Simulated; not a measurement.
# Eu2In4As4B, PBE: a self-consistent calculation at fixed positions

Program: an electronic-structure code (development build), plane waves with its own PAW datasets. The cell is a crystal's, with a point defect. It was generated, and needn't be a real material.

## Input

Lengths are in Å, energies in eV and positions fractional. Keys for the starting density, mixing and convergence are left out.

```yaml
crystal:
  lattice:
    - [4.24664, 0.019274, 0.021932]
    - [-2.106628, 3.675971, -0.172601]
    - [0.093265, -0.793691, 17.94487]
  atoms:
    - { symbol: Eu, position: [0.994495, 0.978409, 0.500345] }
    - { symbol: Eu, position: [0.957174, 0.942137, 0.981263] }
    - { symbol: In, position: [0.564409, 0.300182, 0.337012] }
    - { symbol: In, position: [0.365994, 0.610863, 0.835575] }
    - { symbol: In, position: [0.714241, 0.309801, 0.195459] }
    - { symbol: In, position: [0.312815, 0.643715, 0.679289] }
    - { symbol: As, position: [0.366571, 0.712103, 0.399681] }
    - { symbol: As, position: [0.59032, 0.285551, 0.891373] }
    - { symbol: As, position: [0.260715, 0.676057, 0.104795] }
    - { symbol: As, position: [0.65635, 0.403079, 0.621903] }
    - { symbol: B, position: [0.167851, 0.173618, 0.261388] }
kpoints:
  mp_grid: { grid: [5, 5, 1], shift: [0.0, 0.0, 0.5] }
magnetization:
  spin_polarized: false
scf:
  occupations: { method: fermi_dirac }
  lower_state_search: "off"
hamiltonian:
  pseudopotentials: { kind: paw }
  xc: pbe
basis:
  ecutwfc: 420
```

## Result

- Free energy: -59490.0597 eV per cell, -5408.1872 eV per atom (its zero depends on the PAW datasets)
- Energy extrapolated to zero smearing: -59489.1512 eV per cell
- Valence electrons: 149
- k-points at the start of the run: 13
- Spin: not polarised

Electrons near each atom are the smooth valence density's integral over a sphere (radii in Å: Eu 1.40, In 1.40, As 1.40, B 1.15). The spheres may overlap, only waves up to 11 Å⁻¹ are summed, and the values aren't ionic charges.

| Atom | Electrons |
|---|---|
| Eu 1 | 14.73 |
| Eu 2 | 14.76 |
| In 3 | 11.87 |
| In 4 | 11.65 |
| In 5 | 11.50 |
| In 6 | 11.58 |
| As 7 | 14.24 |
| As 8 | 14.38 |
| As 9 | 13.93 |
| As 10 | 14.23 |
| B 11 | 2.53 |

Long-wave Fourier components of the smooth valence density, as its integral over the cell times exp(-iG·r), in electrons:

| h k l | d, Å | Re | Im |
|---|---|---|---|
| 0 0 1 | 17.892 | -1.03 | 0.42 |
| 0 0 2 | 8.946 | 11.3 | 7.74 |
| 0 0 3 | 5.964 | 2.58 | 7.06 |
| 0 0 4 | 4.473 | -29.6 | 13.2 |
| 1 0 0 | 3.692 | -20.7 | -5.03 |
| 0 1 0 | 3.675 | -15.3 | 3.65 |
| 0 1 -1 | 3.664 | 5.07 | 7.58 |
| 1 -1 0 | 3.661 | -8.10 | -6.43 |
| 1 0 -1 | 3.641 | 4.31 | 4.06 |
| 1 -1 1 | 3.625 | -8.20 | 11.5 |
| 1 0 1 | 3.592 | 3.86 | -4.79 |
| 0 0 5 | 3.578 | -2.51 | -7.41 |
| 1 -1 -1 | 3.550 | -2.88 | -9.42 |
| 0 1 1 | 3.539 | -2.24 | -8.94 |

This state isn't known to be the ground state.
